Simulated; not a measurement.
# Eu2Ag2Se2F2Pt3Pb, PBE: a self-consistent calculation at fixed positions

Program: an electronic-structure code (development build), plane waves with its own PAW datasets. The cell is a stack of two films. It was generated, and needn't be a real material.

## Input

Lengths are in Å, energies in eV and positions fractional. Keys for the starting density, mixing and convergence are left out.

```yaml
crystal:
  lattice:
    - [4.129132, 0.005503, 0.006553]
    - [0.005503, 4.13385, 0.007174]
    - [0.022375, 0.024496, 14.116953]
  atoms:
    - { symbol: Eu, position: [0.72729, 0.094557, 0.061805] }
    - { symbol: Eu, position: [0.222235, 0.652501, 0.259846] }
    - { symbol: Ag, position: [0.186337, 0.154571, 0.489565] }
    - { symbol: Ag, position: [0.64363, 0.606267, 0.499643] }
    - { symbol: Se, position: [0.177032, 0.583078, 0.610733] }
    - { symbol: Se, position: [0.68736, 0.135487, 0.347198] }
    - { symbol: F, position: [0.193993, 0.114088, 0.152355] }
    - { symbol: F, position: [0.662879, 0.604179, 0.143598] }
    - { symbol: Pt, position: [0.403124, 0.963057, 0.744823] }
    - { symbol: Pt, position: [0.856048, 0.499524, 0.741958] }
    - { symbol: Pt, position: [0.939556, 0.996009, 0.895867] }
    - { symbol: Pb, position: [0.35411, 0.482, 0.890206] }
kpoints:
  mp_grid: { grid: [4, 4, 2], shift: [0.0, 0.5, 0.0] }
magnetization:
  spin_polarized: false
scf:
  occupations: { method: fermi_dirac }
  lower_state_search: "off"
hamiltonian:
  pseudopotentials: { kind: paw }
  xc: pbe
basis:
  ecutwfc: 420
```

## Result

- Free energy: -94737.6177 eV per cell, -7894.8015 eV per atom (its zero depends on the PAW datasets)
- Energy extrapolated to zero smearing: -94736.6934 eV per cell
- Valence electrons: 186
- k-points at the start of the run: 16
- Spin: not polarised

Electrons near each atom are the smooth valence density's integral over a sphere (radii in Å: Eu 1.40, Ag 1.40, Se 1.40, F 0.96, Pt 1.40, Pb 1.40). The spheres may overlap, only waves up to 11 Å⁻¹ are summed, and the values aren't ionic charges.

| Atom | Electrons |
|---|---|
| Eu 1 | 14.92 |
| Eu 2 | 14.70 |
| Ag 3 | 18.09 |
| Ag 4 | 18.12 |
| Se 5 | 15.35 |
| Se 6 | 15.02 |
| F 7 | 6.72 |
| F 8 | 6.72 |
| Pt 9 | 16.86 |
| Pt 10 | 17.00 |
| Pt 11 | 17.09 |
| Pb 12 | 12.17 |

Long-wave Fourier components of the smooth valence density, as its integral over the cell times exp(-iG·r), in electrons:

| h k l | d, Å | Re | Im |
|---|---|---|---|
| 0 0 1 | 14.117 | -12.8 | 16.7 |
| 0 0 2 | 7.058 | -1.49 | 5.49 |
| 0 0 3 | 4.706 | -22.9 | -4.47 |
| 0 1 0 | 4.134 | 0.70 | -1.36 |
| 1 0 0 | 4.129 | 0.48 | -1.69 |
| 0 1 1 | 3.971 | 11.3 | -13.2 |
| 1 0 1 | 3.966 | 12.0 | 21.1 |
| 0 1 -1 | 3.963 | 28.1 | 5.72 |
| 1 0 -1 | 3.960 | -2.24 | 5.52 |
| 0 1 2 | 3.572 | 17.6 | 1.26 |
| 1 0 2 | 3.569 | -6.88 | 8.41 |
| 0 1 -2 | 3.562 | -4.50 | -30.2 |
| 1 0 -2 | 3.559 | 8.59 | 9.56 |
| 0 0 4 | 3.529 | 14.1 | -1.78 |

This state isn't known to be the ground state.
